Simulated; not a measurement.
# Ba3SbSiAl2, PBEsol: a self-consistent calculation at fixed positions

Program: an electronic-structure code (development build), plane waves with its own PAW datasets. The cell is a crystal's, with a point defect. It was generated, and needn't be a real material.

## Input

Lengths are in Å, energies in eV and positions fractional. Keys for the starting density, mixing and convergence are left out.

```yaml
crystal:
  lattice:
    - [0.246569, 0.109267, 4.989509]
    - [4.407243, -0.01908, 0.20401]
    - [2.035928, 9.771383, -2.182324]
  atoms:
    - { symbol: Ba, position: [0.967663, 0.472347, 0.996241] }
    - { symbol: Sb, position: [0.366, 0.665569, 0.742973] }
    - { symbol: Si, position: [0.670406, 0.346867, 0.296741] }
    - { symbol: Al, position: [0.435331, 0.042297, 0.878059] }
    - { symbol: Al, position: [0.530238, 0.912808, 0.11152] }
    - { symbol: Ba, position: [0.165098, 0.811156, 0.386943] }
    - { symbol: Ba, position: [0.782704, 0.167503, 0.653138] }
kpoints:
  mp_grid: { grid: [4, 4, 2], shift: [0.5, 0.5, 0.0] }
magnetization:
  spin_polarized: false
scf:
  occupations: { method: fermi_dirac }
  lower_state_search: "off"
hamiltonian:
  pseudopotentials: { kind: paw }
  xc: pbesol
basis:
  ecutwfc: 420
```

## Result

- Free energy: -25668.4246 eV per cell, -3666.9178 eV per atom (its zero depends on the PAW datasets)
- Energy extrapolated to zero smearing: -25668.3524 eV per cell
- Valence electrons: 55
- k-points at the start of the run: 16
- Spin: not polarised

Electrons near each atom are the smooth valence density's integral over a sphere (radii in Å: Ba 1.40, Sb 1.40, Si 1.40, Al 1.40). The spheres may overlap, only waves up to 11 Å⁻¹ are summed, and the values aren't ionic charges.

| Atom | Electrons |
|---|---|
| Ba 1 | 7.42 |
| Sb 2 | 13.40 |
| Si 3 | 3.00 |
| Al 4 | 2.42 |
| Al 5 | 2.03 |
| Ba 6 | 7.38 |
| Ba 7 | 7.45 |

Long-wave Fourier components of the smooth valence density, as its integral over the cell times exp(-iG·r), in electrons:

| h k l | d, Å | Re | Im |
|---|---|---|---|
| 0 0 1 | 9.828 | -0.66 | 12.5 |
| 0 0 2 | 4.914 | -8.78 | 1.08 |
| 1 0 0 | 4.869 | -1.66 | -4.96 |
| 1 0 -1 | 4.768 | -1.66 | 9.03 |
| 0 1 0 | 4.297 | -5.11 | 7.66 |
| 0 1 1 | 4.275 | -9.64 | -5.24 |
| 1 0 1 | 4.046 | 4.60 | -5.92 |
| 1 0 -2 | 3.878 | 4.77 | 3.27 |
| 0 1 -1 | 3.668 | -1.60 | 1.93 |
| 0 1 2 | 3.628 | -4.37 | -6.93 |
| 1 1 0 | 3.459 | 14.1 | -2.19 |
| 1 1 1 | 3.285 | -9.72 | 5.76 |
| 0 0 3 | 3.276 | 11.7 | -10.8 |
| 1 1 -1 | 3.242 | -11.6 | -11.1 |

This state isn't known to be the ground state.
